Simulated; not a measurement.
# P2O7Cu2, BLYP: a self-consistent calculation at fixed positions

Program: an electronic-structure code (development build), plane waves with its own PAW datasets. The cell matches entry 1538528 of the Crystallography Open Database, at 0.994 times its volume per atom.

## Input

Lengths are in Å, energies in eV and positions fractional. Keys for the starting density, mixing and convergence are left out.

```yaml
crystal:
  lattice:
    - [3.40690331, 4.05115586, 0.0]
    - [3.40690331, -4.05115586, 0.0]
    - [1.47561281, 0.0, -4.32221102]
  symmetry: { detect: false, time_reversal: true }
  atoms:
    - { symbol: P, position: [0.1998, 0.1998, 0.0883] }
    - { symbol: P, position: [0.8002, 0.8002, 0.9117] }
    - { symbol: O, position: [0.0, 0.0, 0.0] }
    - { symbol: O, position: [0.3568, 0.0502, 0.2708] }
    - { symbol: O, position: [0.9498, 0.6432, 0.7292] }
    - { symbol: O, position: [0.6432, 0.9498, 0.7292] }
    - { symbol: O, position: [0.0502, 0.3568, 0.2708] }
    - { symbol: O, position: [0.3759, 0.3759, 0.7839] }
    - { symbol: O, position: [0.6241, 0.6241, 0.2161] }
    - { symbol: Cu, position: [0.3122, 0.6878, 0.5], spin: 1.0 }
    - { symbol: Cu, position: [0.6878, 0.3122, 0.5], spin: 1.0 }
kpoints:
  mp_grid: { grid: [4, 4, 4], shift: [0.0, 0.0, 0.0] }
magnetization:
  spin_polarized: true
scf:
  occupations: { method: fermi_dirac }
  lower_state_search: standard
hamiltonian:
  pseudopotentials: { kind: paw }
  xc: blyp
basis:
  ecutwfc: 420
```

## Result

- Free energy: -18773.0648 eV per cell, -1706.6423 eV per atom (its zero depends on the PAW datasets)
- Energy extrapolated to zero smearing: -18773.0538 eV per cell
- Valence electrons: 90
- k-points at the start of the run: 36
- Spin: collinear
- Total spin moment of the cell: about 0.0 μB

Electrons near each atom are the smooth valence density's integral over a sphere (radii in Å: P 1.39, O 0.95, Cu 1.40). The spheres may overlap, only waves up to 11 Å⁻¹ are summed, and the values aren't ionic charges. The spin moments are the program's own, from other spheres that don't overlap.

| Atom | Electrons | Spin moment, μB |
|---|---|---|
| P 1 | 10.26 | 0.00 |
| P 2 | 10.26 | 0.00 |
| O 3 | 6.17 | 0.00 |
| O 4 | 5.95 | -0.06 |
| O 5 | 5.95 | -0.06 |
| O 6 | 5.95 | 0.06 |
| O 7 | 5.95 | 0.06 |
| O 8 | 5.97 | 0.00 |
| O 9 | 5.97 | 0.00 |
| Cu 10 | 18.78 | -0.63 |
| Cu 11 | 18.78 | 0.63 |

Long-wave Fourier components of the smooth valence density, as its integral over the cell times exp(-iG·r), in electrons:

| h k l | d, Å | Re | Im |
|---|---|---|---|
| 0 1 0 | 5.045 | -9.67 | 0.00 |
| 1 0 0 | 5.045 | -9.67 | 0.00 |
| 0 0 1 | 4.322 | -23.3 | 0.00 |
| 1 -1 0 | 4.051 | -9.57 | 0.00 |
| 0 1 1 | 3.790 | 9.82 | 0.00 |
| 1 0 1 | 3.790 | 9.82 | 0.00 |
| 1 1 0 | 3.224 | 15.9 | 0.00 |
| 1 1 1 | 3.111 | -44.9 | 0.00 |
| 1 -1 1 | 2.956 | 29.9 | 0.00 |
| 1 -1 -1 | 2.956 | 29.9 | 0.00 |
| 0 1 -1 | 2.936 | 19.3 | 0.00 |
| 1 0 -1 | 2.936 | 19.3 | 0.00 |
| 0 2 0 | 2.523 | -11.8 | 0.00 |
| 2 0 0 | 2.523 | -11.8 | 0.00 |

This state isn't known to be the ground state.
